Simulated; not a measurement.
# Mg9Be2Sr, r2SCAN: a self-consistent calculation at fixed positions

Program: an electronic-structure code (development build), plane waves with its own PAW datasets. The system is an isolated atom, molecule or cluster in a periodic box.

## Input

Lengths are in Å, energies in eV and positions fractional. Keys for the starting density, mixing and convergence are left out.

```yaml
crystal:
  lattice:
    - [14.384352, 0.0, 0.0]
    - [0.0, 14.384352, 0.0]
    - [0.0, 0.0, 14.384352]
  atoms:
    - { symbol: Mg, position: [0.33067118, 0.402234034, 0.5] }
    - { symbol: Be, position: [0.500003387, 0.5, 0.28894375] }
    - { symbol: Mg, position: [0.669335593, 0.402234034, 0.5] }
    - { symbol: Mg, position: [0.556509544, 0.402345485, 0.664502144] }
    - { symbol: Mg, position: [0.387177337, 0.499888549, 0.335497856] }
    - { symbol: Mg, position: [0.556509544, 0.402345485, 0.335497856] }
    - { symbol: Mg, position: [0.387177337, 0.499888549, 0.664502144] }
    - { symbol: Sr, position: [0.5, 0.5, 0.5] }
    - { symbol: Be, position: [0.5, 0.5, 0.71105625] }
    - { symbol: Mg, position: [0.500003387, 0.695526067, 0.5] }
    - { symbol: Mg, position: [0.556318199, 0.597763033, 0.335497856] }
    - { symbol: Mg, position: [0.556318199, 0.597763033, 0.664502144] }
kpoints:
  mp_grid: { grid: [1, 1, 1], shift: [0.0, 0.0, 0.0] }
magnetization:
  spin_polarized: false
scf:
  occupations: { method: fermi_dirac }
  lower_state_search: "off"
hamiltonian:
  pseudopotentials: { kind: paw }
  xc: r2scan
basis:
  ecutwfc: 500
```

## Result

- Free energy: -21049.8610 eV per cell, -1754.1551 eV per atom (its zero depends on the PAW datasets)
- Energy extrapolated to zero smearing: -21049.6573 eV per cell
- Valence electrons: 104
- k-points at the start of the run: 1
- Spin: not polarised

Electrons near each atom are the smooth valence density's integral over a sphere (radii in Å: Mg 1.40, Be 1.31, Sr 1.40). The spheres may overlap, only waves up to 11 Å⁻¹ are summed, and the values aren't ionic charges.

| Atom | Electrons |
|---|---|
| Mg 1 | 8.84 |
| Be 2 | 2.97 |
| Mg 3 | 8.84 |
| Mg 4 | 9.26 |
| Mg 5 | 9.26 |
| Mg 6 | 9.26 |
| Mg 7 | 9.26 |
| Sr 8 | 8.42 |
| Be 9 | 2.97 |
| Mg 10 | 8.84 |
| Mg 11 | 9.26 |
| Mg 12 | 9.26 |

Long-wave Fourier components of the smooth valence density, as its integral over the cell times exp(-iG·r), in electrons:

| h k l | d, Å | Re | Im |
|---|---|---|---|
| 0 0 1 | 14.384 | -69.5 | 0.00 |
| 0 1 0 | 14.384 | -84.4 | -2.01 |
| 1 0 0 | 14.384 | -84.4 | 0.82 |
| 0 1 1 | 10.171 | 54.6 | 1.95 |
| 0 1 -1 | 10.171 | 54.6 | 1.95 |
| 1 0 1 | 10.171 | 54.6 | -0.43 |
| 1 0 -1 | 10.171 | 54.6 | -0.43 |
| 1 1 0 | 10.171 | 67.9 | -2.02 |
| 1 -1 0 | 10.171 | 67.9 | 5.09 |
| 1 1 1 | 8.305 | -42.2 | 2.66 |
| 1 1 -1 | 8.305 | -42.2 | 2.66 |
| 1 -1 1 | 8.305 | -42.2 | -4.28 |
| 1 -1 -1 | 8.305 | -42.2 | -4.28 |
| 0 0 2 | 7.192 | 6.83 | 0.00 |

This state isn't known to be the ground state.
